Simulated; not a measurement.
# Ag2Fe2Se4, B3LYP: a self-consistent calculation at fixed positions

Program: an electronic-structure code (development build), plane waves with its own PAW datasets. The cell is a known structure type with other elements put in, then strained and with its atoms displaced. It was generated, and needn't be a real material.

## Input

Lengths are in Å, energies in eV and positions fractional. Keys for the starting density, mixing and convergence are left out.

```yaml
crystal:
  lattice:
    - [-0.075632, 5.492166, -0.029448]
    - [5.773975, -0.075632, 0.063874]
    - [2.785452, 2.737644, -5.687058]
  atoms:
    - { symbol: Ag, position: [0.005141, 0.010111, 0.986464] }
    - { symbol: Ag, position: [0.731988, 0.267432, 0.485223] }
    - { symbol: Fe, position: [0.496338, 0.491666, 0.00648] }
    - { symbol: Fe, position: [0.22452, 0.737208, 0.500792] }
    - { symbol: Se, position: [0.395669, 0.397849, 0.746588] }
    - { symbol: Se, position: [0.584556, 0.132435, 0.246438] }
    - { symbol: Se, position: [0.894171, 0.816861, 0.742215] }
    - { symbol: Se, position: [0.163022, 0.629984, 0.250604] }
kpoints:
  mp_grid: { grid: [2, 2, 2], shift: [0, 0, 0] }
magnetization:
  spin_polarized: false
scf:
  occupations: { method: fermi_dirac }
hamiltonian:
  pseudopotentials: { kind: paw }
  xc: b3lyp
basis:
  ecutwfc: 420
```

## Result

The hybrid ran on the mesh above. Its free energy and density were then corrected to a 4×4×3 mesh, by adding the change that a BLYP run showed between the two meshes.

- Free energy: -46094.7584 eV per cell, -5761.8448 eV per atom (its zero depends on the PAW datasets)
- Valence electrons: 134
- k-points at the start of the run: 8
- Spin: not polarised

Electrons near each atom are the smooth valence density's integral over a sphere (radii in Å: Ag 1.40, Fe 1.40, Se 1.40). The spheres may overlap, only waves up to 11 Å⁻¹ are summed, and the values aren't ionic charges.

| Atom | Electrons |
|---|---|
| Ag 1 | 18.13 |
| Ag 2 | 18.21 |
| Fe 3 | 15.79 |
| Fe 4 | 15.98 |
| Se 5 | 15.24 |
| Se 6 | 15.21 |
| Se 7 | 15.29 |
| Se 8 | 15.27 |

Long-wave Fourier components of the smooth valence density, as its integral over the cell times exp(-iG·r), in electrons:

| h k l | d, Å | Re | Im |
|---|---|---|---|
| 0 0 1 | 5.703 | -0.72 | -0.63 |
| 0 1 0 | 5.196 | -6.24 | 0.18 |
| 0 1 1 | 5.105 | -0.66 | -3.52 |
| 1 0 1 | 4.967 | -2.06 | 3.60 |
| 1 0 0 | 4.928 | -2.15 | -3.16 |
| 1 -1 0 | 4.032 | -0.21 | -11.2 |
| 1 1 1 | 3.926 | 0.57 | -5.20 |
| 1 -1 1 | 3.328 | 53.6 | 50.3 |
| 1 -1 -1 | 3.257 | 45.3 | -41.4 |
| 1 1 0 | 3.246 | 51.1 | 46.7 |
| 1 1 2 | 3.222 | 50.6 | -37.6 |
| 0 1 -1 | 3.208 | 8.82 | 1.89 |
| 0 1 2 | 3.143 | 6.37 | -3.58 |
| 1 0 2 | 3.141 | 3.81 | 7.28 |

This state isn't known to be the ground state.
